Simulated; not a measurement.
# Mg4Li4N4, PBE: a self-consistent calculation at fixed positions

Program: an electronic-structure code (development build), plane waves with its own PAW datasets. The cell is a slab in vacuum. It was generated, and needn't be a real material.

## Input

Lengths are in Å, energies in eV and positions fractional. Keys for the starting density, mixing and convergence are left out.

```yaml
crystal:
  lattice:
    - [7.428432, 0.0, 0.0]
    - [-0.063531, -5.201855, 0.0]
    - [0.0, 0.0, 10.58943]
  atoms:
    - { symbol: Mg, position: [0.150796, 0.009323, 0.257257] }
    - { symbol: Mg, position: [0.360708, 0.514838, 0.081182] }
    - { symbol: Mg, position: [0.650513, 0.470406, 0.257915] }
    - { symbol: Mg, position: [0.857445, 0.969888, 0.084335] }
    - { symbol: Li, position: [0.110238, 0.527169, 0.255939] }
    - { symbol: Li, position: [0.407695, 0.026611, 0.084895] }
    - { symbol: Li, position: [0.607129, 0.951888, 0.255934] }
    - { symbol: Li, position: [0.906283, 0.462597, 0.080629] }
    - { symbol: "N", position: [0.392411, 0.260448, 0.245978] }
    - { symbol: "N", position: [0.121661, 0.766205, 0.078103] }
    - { symbol: "N", position: [0.884963, 0.207791, 0.250694] }
    - { symbol: "N", position: [0.619475, 0.726779, 0.085772] }
kpoints:
  mp_grid: { grid: [3, 4, 1], shift: [0.5, 0.5, 0.0] }
magnetization:
  spin_polarized: false
scf:
  occupations: { method: fermi_dirac, width: 0.1458 }
  lower_state_search: "off"
hamiltonian:
  pseudopotentials: { kind: paw }
  xc: pbe
basis:
  ecutwfc: 420
```

## Result

- Free energy: -10049.9804 eV per cell, -837.4984 eV per atom (its zero depends on the PAW datasets)
- Energy extrapolated to zero smearing: -10049.9455 eV per cell
- Valence electrons: 72
- k-points at the start of the run: 6
- Spin: not polarised

Electrons near each atom are the smooth valence density's integral over a sphere (radii in Å: Mg 1.40, Li 1.40, N 1.02). The spheres may overlap, only waves up to 11 Å⁻¹ are summed, and the values aren't ionic charges.

| Atom | Electrons |
|---|---|
| Mg 1 | 9.04 |
| Mg 2 | 9.10 |
| Mg 3 | 9.06 |
| Mg 4 | 9.15 |
| Li 5 | 2.77 |
| Li 6 | 2.93 |
| Li 7 | 2.88 |
| Li 8 | 2.81 |
| N 9 | 4.65 |
| N 10 | 4.61 |
| N 11 | 4.63 |
| N 12 | 4.64 |

Long-wave Fourier components of the smooth valence density, as its integral over the cell times exp(-iG·r), in electrons:

| h k l | d, Å | Re | Im |
|---|---|---|---|
| 0 0 1 | 10.589 | 29.2 | -51.9 |
| 1 0 0 | 7.428 | -0.40 | 0.22 |
| 1 0 1 | 6.081 | 0.19 | 0.21 |
| 1 0 -1 | 6.081 | -0.61 | -0.58 |
| 0 0 2 | 5.295 | -15.6 | -25.6 |
| 0 1 0 | 5.202 | 0.72 | 0.59 |
| 0 1 1 | 4.669 | -5.29 | 8.47 |
| 0 1 -1 | 4.669 | 4.62 | 10.5 |
| 1 0 2 | 4.311 | 0.35 | -0.05 |
| 1 0 -2 | 4.311 | 0.15 | -0.92 |
| 1 -1 0 | 4.286 | 14.2 | -1.03 |
| 1 1 0 | 4.237 | 14.6 | 0.83 |
| 1 -1 1 | 3.973 | 1.12 | -2.42 |
| 1 -1 -1 | 3.973 | 11.5 | 18.0 |

This state isn't known to be the ground state.
